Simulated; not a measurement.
# O4C4HLi2, PBE: a self-consistent calculation at fixed positions

Program: an electronic-structure code (development build), plane waves with its own PAW datasets. The cell is a crystal's, with a point defect. It was generated, and needn't be a real material.

## Input

Lengths are in Å, energies in eV and positions fractional. Keys for the starting density, mixing and convergence are left out.

```yaml
crystal:
  lattice:
    - [3.249325, 0.038749, 0.049274]
    - [0.997688, 4.778343, 0.074386]
    - [0.555451, 1.727948, 7.271287]
  atoms:
    - { symbol: O, position: [0.906087, 0.790462, 0.725283] }
    - { symbol: O, position: [0.109765, 0.196405, 0.275097] }
    - { symbol: O, position: [0.603176, 0.260134, 0.637506] }
    - { symbol: O, position: [0.401497, 0.715421, 0.358502] }
    - { symbol: C, position: [0.816815, 0.057766, 0.751016] }
    - { symbol: C, position: [0.191182, 0.932951, 0.255605] }
    - { symbol: C, position: [0.887989, 0.117209, 0.929866] }
    - { symbol: C, position: [0.110802, 0.911157, 0.06032] }
    - { symbol: H, position: [0.139239, 0.690345, 0.053189] }
    - { symbol: Li, position: [0.457571, 0.680753, 0.62933] }
    - { symbol: Li, position: [0.536331, 0.34213, 0.360765] }
kpoints:
  mp_grid: { grid: [6, 4, 3], shift: [0.0, 0.0, 0.0] }
magnetization:
  spin_polarized: true
scf:
  occupations: { method: fermi_dirac }
hamiltonian:
  pseudopotentials: { kind: paw }
  xc: pbe
total_charge: -1
basis:
  ecutwfc: 420
```

## Result

- Free energy: -3694.2167 eV per cell, -335.8379 eV per atom (its zero depends on the PAW datasets)
- Energy extrapolated to zero smearing: -3694.1916 eV per cell
- Valence electrons: 48
- k-points at the start of the run: 38
- Spin: collinear, with every site's spin moment under 0.01 μB

Electrons near each atom are the smooth valence density's integral over a sphere (radii in Å: O 0.95, C 1.06, H 0.66, Li 1.40). The spheres may overlap, only waves up to 11 Å⁻¹ are summed, and the values aren't ionic charges.

| Atom | Electrons |
|---|---|
| O 1 | 5.92 |
| O 2 | 5.97 |
| O 3 | 6.02 |
| O 4 | 6.05 |
| C 5 | 5.45 |
| C 6 | 5.52 |
| C 7 | 4.39 |
| C 8 | 4.65 |
| H 9 | 0.90 |
| Li 10 | 3.71 |
| Li 11 | 4.00 |

Long-wave Fourier components of the smooth valence density, as its integral over the cell times exp(-iG·r), in electrons:

| h k l | d, Å | Re | Im |
|---|---|---|---|
| 0 0 1 | 7.240 | -5.02 | -0.21 |
| 0 1 0 | 4.624 | 9.48 | 0.50 |
| 0 1 1 | 4.413 | 5.10 | 0.74 |
| 0 0 2 | 3.620 | -12.1 | 0.01 |
| 0 1 -1 | 3.528 | 6.41 | -0.36 |
| 0 1 2 | 3.260 | -3.92 | -0.57 |
| 1 0 0 | 3.171 | 2.25 | -0.77 |
| 1 0 1 | 2.946 | -4.22 | 0.22 |
| 1 1 0 | 2.900 | 13.6 | 0.44 |
| 1 1 1 | 2.885 | -14.3 | -0.37 |
| 1 0 -1 | 2.864 | 22.8 | -0.83 |
| 0 1 -2 | 2.564 | -2.68 | 0.61 |
| 1 1 -1 | 2.533 | 11.3 | 0.42 |
| 1 1 2 | 2.504 | 7.25 | 0.56 |

This state isn't known to be the ground state.
